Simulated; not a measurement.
# Rb2Cl6Pd2, PBE: a self-consistent calculation at fixed positions

Program: an electronic-structure code (development build), plane waves with its own PAW datasets. The cell is a known structure type with other elements put in, then strained and with its atoms displaced. It was generated, and needn't be a real material.

## Input

Lengths are in Å, energies in eV and positions fractional. Keys for the starting density, mixing and convergence are left out.

```yaml
crystal:
  lattice:
    - [7.021408, 0.001083, -0.018007]
    - [-3.509766, 6.086643, 0.026194]
    - [-0.015291, 0.016856, 5.975491]
  atoms:
    - { symbol: Rb, position: [0.335186, 0.678365, 0.759981] }
    - { symbol: Rb, position: [0.684779, 0.342415, 0.256168] }
    - { symbol: Cl, position: [0.173201, 0.835571, 0.244674] }
    - { symbol: Cl, position: [0.305724, 0.141068, 0.744091] }
    - { symbol: Cl, position: [0.161323, 0.313764, 0.238126] }
    - { symbol: Cl, position: [0.831809, 0.151074, 0.736392] }
    - { symbol: Cl, position: [0.689962, 0.873589, 0.233257] }
    - { symbol: Cl, position: [0.84035, 0.680437, 0.739413] }
    - { symbol: Pd, position: [0.001748, 0.995032, 0.996869] }
    - { symbol: Pd, position: [0.005422, 0.996318, 0.501042] }
kpoints:
  mp_grid: { grid: [3, 3, 3], shift: [0.0, 0.0, 0.5] }
magnetization:
  spin_polarized: false
scf:
  occupations: { method: fermi_dirac }
  lower_state_search: "off"
hamiltonian:
  pseudopotentials: { kind: paw }
  xc: pbe
basis:
  ecutwfc: 420
```

## Result

- Free energy: -26966.8554 eV per cell, -2696.6855 eV per atom (its zero depends on the PAW datasets)
- Energy extrapolated to zero smearing: -26966.7112 eV per cell
- Valence electrons: 96
- k-points at the start of the run: 14
- Spin: not polarised

Electrons near each atom are the smooth valence density's integral over a sphere (radii in Å: Rb 1.40, Cl 1.28, Pd 1.40). The spheres may overlap, only waves up to 11 Å⁻¹ are summed, and the values aren't ionic charges.

| Atom | Electrons |
|---|---|
| Rb 1 | 7.44 |
| Rb 2 | 7.44 |
| Cl 3 | 6.23 |
| Cl 4 | 6.30 |
| Cl 5 | 6.24 |
| Cl 6 | 6.24 |
| Cl 7 | 6.25 |
| Cl 8 | 6.26 |
| Pd 9 | 17.33 |
| Pd 10 | 17.33 |

Long-wave Fourier components of the smooth valence density, as its integral over the cell times exp(-iG·r), in electrons:

| h k l | d, Å | Re | Im |
|---|---|---|---|
| 0 1 0 | 6.087 | 34.5 | 1.15 |
| 1 0 0 | 6.083 | 33.2 | -0.49 |
| 1 -1 0 | 6.081 | 30.4 | -1.08 |
| 0 0 1 | 5.975 | 0.31 | 0.40 |
| 1 -1 -1 | 4.278 | 1.59 | 0.20 |
| 0 1 1 | 4.276 | -3.44 | 1.90 |
| 1 0 -1 | 4.266 | -2.78 | -0.68 |
| 1 0 1 | 4.259 | 2.09 | -0.64 |
| 0 1 -1 | 4.252 | 3.51 | 0.11 |
| 1 -1 1 | 4.247 | -1.22 | 2.61 |
| 1 1 0 | 3.514 | 27.6 | -0.78 |
| 1 -2 0 | 3.513 | 26.8 | 0.75 |
| 2 -1 0 | 3.511 | 27.0 | -2.70 |
| 0 2 0 | 3.044 | 10.6 | 1.49 |

This state isn't known to be the ground state.
